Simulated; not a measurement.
# BiNaF6, a composed functional: a self-consistent calculation at fixed positions

Program: an electronic-structure code (development build), plane waves with its own PAW datasets. The cell is a known structure type with other elements put in, at an estimated volume, with no exact symmetry. It was generated, and needn't be a real material.

## Input

Lengths are in Å, energies in eV and positions fractional. Keys for the starting density, mixing and convergence are left out.

```yaml
crystal:
  lattice:
    - [5.56697731, -0.05863679, 0.03458678]
    - [-2.83426934, 4.776898, 0.06129585]
    - [0.06581835, -3.08118457, 5.03922107]
  atoms:
    - { symbol: Bi, position: [0.004557, 0.00787, 0.008225] }
    - { symbol: Na, position: [0.485303, 0.006565, 0.498806] }
    - { symbol: F, position: [0.391743, 0.21389, 0.243296] }
    - { symbol: F, position: [0.019812, 0.423259, 0.237637] }
    - { symbol: F, position: [0.812587, 0.835576, 0.240274] }
    - { symbol: F, position: [0.592511, 0.786907, 0.770417] }
    - { symbol: F, position: [0.968532, 0.575142, 0.76815] }
    - { symbol: F, position: [0.188307, 0.153465, 0.760361] }
kpoints:
  mp_grid: { grid: [4, 5, 4], shift: [0.5, 0.0, 0.5] }
magnetization:
  spin_polarized: false
scf:
  occupations: { method: fermi_dirac }
  lower_state_search: "off"
hamiltonian:
  pseudopotentials: { kind: paw }
  xc: { exchange: r2scan, correlation: pbe }
basis:
  ecutwfc: 500
```

## Result

- Free energy: -18757.5251 eV per cell, -2344.6906 eV per atom (its zero depends on the PAW datasets)
- Energy extrapolated to zero smearing: -18757.5251 eV per cell
- Valence electrons: 66
- k-points at the start of the run: 40
- Spin: not polarised

Electrons near each atom are the smooth valence density's integral over a sphere (radii in Å: Bi 1.40, Na 1.40, F 0.96). The spheres may overlap, only waves up to 11 Å⁻¹ are summed, and the values aren't ionic charges.

| Atom | Electrons |
|---|---|
| Bi 1 | 13.05 |
| Na 2 | 8.12 |
| F 3 | 6.73 |
| F 4 | 6.71 |
| F 5 | 6.73 |
| F 6 | 6.69 |
| F 7 | 6.70 |
| F 8 | 6.73 |

Long-wave Fourier components of the smooth valence density, as the integral over the cell of the density times exp(-iG·r), in electrons:

| h k l | d, Å | Re | Im |
|---|---|---|---|
| 0 0 1 | 5.089 | 6.58 | -0.67 |
| 1 -1 0 | 4.627 | 10.4 | -1.32 |
| 1 0 0 | 4.577 | 10.2 | -1.03 |
| 0 1 -1 | 4.489 | 10.1 | 0.65 |
| 0 1 0 | 4.091 | 15.6 | -0.59 |
| 1 -1 1 | 4.081 | 15.5 | 0.60 |
| 1 0 -1 | 3.987 | 15.3 | 1.64 |
| 1 0 1 | 3.018 | 16.8 | -0.06 |
| 1 -1 -1 | 3.007 | 16.0 | 2.07 |
| 0 1 -2 | 2.927 | 16.9 | 0.15 |
| 2 -1 0 | 2.783 | -0.67 | -0.11 |
| 1 -2 1 | 2.776 | 0.04 | 1.78 |
| 1 1 -1 | 2.725 | -0.60 | -0.73 |
| 0 1 1 | 2.607 | -6.00 | 0.33 |

This state isn't known to be the ground state.
